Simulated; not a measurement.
# Hf3GeO8, r2SCAN: a self-consistent calculation at fixed positions

Program: an electronic-structure code (development build), plane waves with its own PAW datasets. The cell is a slab in vacuum. It was generated, and needn't be a real material.

## Input

Lengths are in Å, energies in eV and positions fractional. Keys for the starting density, mixing and convergence are left out.

```yaml
crystal:
  lattice:
    - [4.932135, 0.0, 0.0]
    - [2.466092, 6.007139, 0.0]
    - [0.0, 0.0, 15.811361]
  atoms:
    - { symbol: Hf, position: [0.323306, 0.284965, 0.223782] }
    - { symbol: Hf, position: [0.251062, 0.510548, 0.010433] }
    - { symbol: Hf, position: [0.642663, 0.691235, 0.153529] }
    - { symbol: Ge, position: [0.958736, 0.098396, 0.079442] }
    - { symbol: O, position: [0.37028, 0.621613, 0.234978] }
    - { symbol: O, position: [0.686958, 0.956858, 0.209388] }
    - { symbol: O, position: [0.066488, 0.466157, 0.11764] }
    - { symbol: O, position: [0.425014, 0.729693, 0.035505] }
    - { symbol: O, position: [0.173581, 0.03775, 0.168894] }
    - { symbol: O, position: [0.911895, 0.546951, 0.277803] }
    - { symbol: O, position: [0.830088, 0.879158, 0.04473] }
    - { symbol: O, position: [0.611047, 0.326234, 0.114439] }
kpoints:
  mp_grid: { grid: [4, 3, 1], shift: [0.0, 0.0, 0.0] }
magnetization:
  spin_polarized: false
scf:
  occupations: { method: fermi_dirac }
  lower_state_search: "off"
hamiltonian:
  pseudopotentials: { kind: paw }
  xc: r2scan
basis:
  ecutwfc: 500
```

## Result

- Free energy: -56053.2424 eV per cell, -4671.1035 eV per atom (its zero depends on the PAW datasets)
- Energy extrapolated to zero smearing: -56053.1341 eV per cell
- Valence electrons: 140
- k-points at the start of the run: 7
- Spin: not polarised

Electrons near each atom are the smooth valence density's integral over a sphere (radii in Å: Hf 1.40, Ge 1.40, O 0.95). The spheres may overlap, only waves up to 11 Å⁻¹ are summed, and the values aren't ionic charges.

| Atom | Electrons |
|---|---|
| Hf 1 | 23.74 |
| Hf 2 | 23.99 |
| Hf 3 | 24.13 |
| Ge 4 | 13.91 |
| O 5 | 5.57 |
| O 6 | 5.66 |
| O 7 | 5.82 |
| O 8 | 5.72 |
| O 9 | 5.76 |
| O 10 | 5.44 |
| O 11 | 5.61 |
| O 12 | 5.71 |

Long-wave Fourier components of the smooth valence density, as its integral over the cell times exp(-iG·r), in electrons:

| h k l | d, Å | Re | Im |
|---|---|---|---|
| 0 0 1 | 15.811 | 80.4 | -88.2 |
| 0 0 2 | 7.906 | -8.18 | -68.5 |
| 0 1 0 | 6.007 | -28.9 | 2.96 |
| 0 1 1 | 5.615 | -20.2 | 20.1 |
| 0 1 -1 | 5.615 | -13.7 | -4.16 |
| 0 0 3 | 5.271 | -15.8 | -4.64 |
| 0 1 2 | 4.783 | -1.05 | 13.5 |
| 0 1 -2 | 4.783 | -10.0 | 10.3 |
| 1 1 0 | 4.563 | -15.2 | 13.6 |
| 1 0 0 | 4.563 | -11.7 | -17.6 |
| 1 1 1 | 4.384 | 3.46 | 31.9 |
| 1 1 -1 | 4.384 | 6.10 | -10.4 |
| 1 0 1 | 4.384 | -5.52 | 2.51 |
| 1 0 -1 | 4.384 | 2.15 | -24.0 |

This state isn't known to be the ground state.
